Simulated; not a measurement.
# Si2Co2Ce, PBEsol: a self-consistent calculation at fixed positions

Program: an electronic-structure code (development build), plane waves with its own PAW datasets. The cell is a known structure type with other elements put in, then strained and with its atoms displaced. It was generated, and needn't be a real material.

## Input

Lengths are in Å, energies in eV and positions fractional. Keys for the starting density, mixing and convergence are left out.

```yaml
crystal:
  lattice:
    - [-0.018524, 3.986473, 0.042678]
    - [4.067101, -0.018524, -0.077611]
    - [2.121657, 1.930432, -5.027621]
  atoms:
    - { symbol: Si, position: [0.376903, 0.382403, 0.247787] }
    - { symbol: Si, position: [0.642551, 0.609357, 0.777236] }
    - { symbol: Co, position: [0.680001, 0.254399, 0.53008] }
    - { symbol: Co, position: [0.302186, 0.727407, 0.452408] }
    - { symbol: Ce, position: [0.019409, 0.014208, 0.983271] }
kpoints:
  mp_grid: { grid: [5, 5, 4], shift: [0.0, 0.5, 0.0] }
magnetization:
  spin_polarized: false
scf:
  occupations: { method: fermi_dirac }
  lower_state_search: "off"
hamiltonian:
  pseudopotentials: { kind: paw }
  xc: pbesol
basis:
  ecutwfc: 420
```

## Result

- Free energy: -17916.5015 eV per cell, -3583.3003 eV per atom (its zero depends on the PAW datasets)
- Energy extrapolated to zero smearing: -17916.3817 eV per cell
- Valence electrons: 54
- k-points at the start of the run: 51
- Spin: not polarised

Electrons near each atom are the smooth valence density's integral over a sphere (radii in Å: Si 1.40, Co 1.39, Ce 1.40). The spheres may overlap, only waves up to 11 Å⁻¹ are summed, and the values aren't ionic charges.

| Atom | Electrons |
|---|---|
| Si 1 | 3.85 |
| Si 2 | 3.60 |
| Co 3 | 16.84 |
| Co 4 | 16.85 |
| Ce 5 | 9.38 |

Long-wave Fourier components of the smooth valence density, as its integral over the cell times exp(-iG·r), in electrons:

| h k l | d, Å | Re | Im |
|---|---|---|---|
| 0 0 1 | 5.006 | -20.6 | -0.79 |
| 0 1 1 | 3.818 | 12.8 | 1.27 |
| 1 0 0 | 3.730 | -6.63 | -1.21 |
| 0 1 0 | 3.717 | 1.18 | -0.77 |
| 1 0 1 | 3.676 | 7.24 | 0.73 |
| 1 -1 0 | 2.858 | -16.0 | -0.28 |
| 1 1 1 | 2.834 | -18.3 | -4.80 |
| 0 1 2 | 2.629 | -8.26 | -1.85 |
| 1 0 -1 | 2.586 | 17.8 | -0.73 |
| 1 0 2 | 2.533 | 6.11 | 0.54 |
| 0 1 -1 | 2.532 | 0.10 | -0.57 |
| 1 -1 -1 | 2.528 | 20.2 | -1.40 |
| 0 0 2 | 2.503 | 21.7 | 3.06 |
| 1 1 2 | 2.479 | 24.6 | 4.89 |

This state isn't known to be the ground state.
